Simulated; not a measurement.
# ScInAg2, PBE: a self-consistent calculation at fixed positions

Program: an electronic-structure code (development build), plane waves with its own PAW datasets. The cell is strained, with displaced atoms. It was generated, and needn't be a real material.

## Input

Lengths are in Å, energies in eV and positions fractional. Keys for the starting density, mixing and convergence are left out.

```yaml
crystal:
  lattice:
    - [-0.030104, 3.374891, 3.350944]
    - [3.342284, 0.000669, 3.320171]
    - [3.349583, 3.351417, -0.006631]
  atoms:
    - { symbol: Sc, position: [0.507883, 0.488409, 0.488815] }
    - { symbol: In, position: [0.987579, 0.027947, 0.984153] }
    - { symbol: Ag, position: [0.249058, 0.242109, 0.215318] }
    - { symbol: Ag, position: [0.759553, 0.755158, 0.732568] }
kpoints:
  mp_grid: { grid: [5, 5, 5], shift: [0.5, 0.5, 0.0] }
magnetization:
  spin_polarized: false
scf:
  occupations: { method: gaussian, width: 0.1756 }
  lower_state_search: "off"
hamiltonian:
  pseudopotentials: { kind: paw }
  xc: pbe
basis:
  ecutwfc: 420
```

## Result

- Free energy: -22915.9000 eV per cell, -5728.9750 eV per atom (its zero depends on the PAW datasets)
- Energy extrapolated to zero smearing: -22915.8845 eV per cell
- Valence electrons: 62
- k-points at the start of the run: 63
- Spin: not polarised

Electrons near each atom are the smooth valence density's integral over a sphere (radii in Å: Sc 1.40, In 1.40, Ag 1.40). The spheres may overlap, only waves up to 11 Å⁻¹ are summed, and the values aren't ionic charges.

| Atom | Electrons |
|---|---|
| Sc 1 | 9.52 |
| In 2 | 11.57 |
| Ag 3 | 18.19 |
| Ag 4 | 18.19 |

Long-wave Fourier components of the smooth valence density, as the integral over the cell of the density times exp(-iG·r), in electrons:

| h k l | d, Å | Re | Im |
|---|---|---|---|
| 1 0 0 | 3.905 | 2.54 | 1.07 |
| 0 0 1 | 3.869 | 3.12 | 0.65 |
| 1 1 1 | 3.859 | -2.11 | -1.23 |
| 0 1 0 | 3.858 | 2.65 | -2.14 |
| 1 0 1 | 3.363 | -11.8 | -2.10 |
| 0 1 1 | 3.361 | -11.6 | -4.30 |
| 1 1 0 | 3.339 | -12.0 | -0.14 |
| 1 -1 0 | 2.385 | 31.3 | 0.14 |
| 1 0 -1 | 2.382 | 31.1 | -4.63 |
| 2 1 1 | 2.378 | 31.0 | 3.08 |
| 1 1 2 | 2.369 | 29.9 | 7.52 |
| 0 1 -1 | 2.361 | 30.7 | -4.73 |
| 1 2 1 | 2.356 | 30.4 | 2.88 |
| 1 -1 -1 | 2.037 | 1.73 | 1.34 |

This state isn't known to be the ground state.
